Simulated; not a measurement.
# Eu2Au4, r2SCAN: a self-consistent calculation at fixed positions

Program: an electronic-structure code (development build), plane waves with its own PAW datasets. The cell is a slab in vacuum. It was generated, and needn't be a real material.

## Input

Lengths are in Å, energies in eV and positions fractional. Keys for the starting density, mixing and convergence are left out.

```yaml
crystal:
  lattice:
    - [5.787179, 0.0, 0.0]
    - [3.155853, 5.128463, 0.0]
    - [0.0, 0.0, 20.19827198]
  atoms:
    - { symbol: Eu, position: [0.140632, 0.236642, 0.50563923], spin: 7.0 }
    - { symbol: Eu, position: [0.440865, 0.61091, 0.57917192], spin: 7.0 }
    - { symbol: Au, position: [0.700612, 0.6825, 0.42082808] }
    - { symbol: Au, position: [0.131985, 0.728453, 0.42108355] }
    - { symbol: Au, position: [0.782587, 0.922052, 0.54324528] }
    - { symbol: Au, position: [0.663224, 0.170469, 0.42356213] }
kpoints:
  mp_grid: { grid: [4, 4, 1], shift: [0.0, 0.0, 0.0] }
magnetization:
  spin_polarized: true
scf:
  occupations: { method: fermi_dirac, width: 0.0624 }
hamiltonian:
  pseudopotentials: { kind: paw }
  xc: r2scan
efield:
  axis: 3
  dipole_correction: true
  amplitude: -0.049
basis:
  ecutwfc: 500
```

## Result

- Free energy: -70214.3082 eV per cell, -11702.3847 eV per atom (its zero depends on the PAW datasets)
- Energy extrapolated to zero smearing: -70214.2948 eV per cell
- Valence electrons: 110
- k-points at the start of the run: 10
- Spin: collinear
- Total spin moment of the cell: about 15.3 μB

Electrons near each atom are the smooth valence density's integral over a sphere (radii in Å: Eu 1.40, Au 1.40). The spheres may overlap, only waves up to 11 Å⁻¹ are summed, and the values aren't ionic charges. The spin moments are the program's own, from other spheres that don't overlap.

| Atom | Electrons | Spin moment, μB |
|---|---|---|
| Eu 1 | 14.77 | 6.96 |
| Eu 2 | 14.76 | 7.12 |
| Au 3 | 17.78 | 0.03 |
| Au 4 | 17.80 | 0.01 |
| Au 5 | 17.81 | -0.01 |
| Au 6 | 17.81 | 0.03 |

Long-wave Fourier components of the smooth valence density, as the integral over the cell of the density times exp(-iG·r), in electrons:

| h k l | d, Å | Re | Im |
|---|---|---|---|
| 0 0 1 | 20.198 | -99.1 | -13.0 |
| 0 0 2 | 10.099 | 70.3 | 21.4 |
| 0 0 3 | 6.733 | -32.7 | -22.3 |
| 1 1 0 | 5.149 | 4.86 | 17.2 |
| 0 1 0 | 5.128 | 4.02 | 19.1 |
| 0 0 4 | 5.050 | -3.02 | 15.6 |
| 1 1 1 | 4.989 | 2.38 | -13.8 |
| 1 1 -1 | 4.989 | -8.01 | -16.7 |
| 0 1 1 | 4.971 | -2.51 | -15.8 |
| 0 1 -1 | 4.971 | -7.14 | -15.3 |
| 1 0 0 | 4.929 | -2.95 | 17.4 |
| 1 0 1 | 4.788 | 7.54 | -18.9 |
| 1 0 -1 | 4.788 | -4.73 | -11.8 |
| 1 1 2 | 4.587 | -11.0 | 7.71 |

This state isn't known to be the ground state.
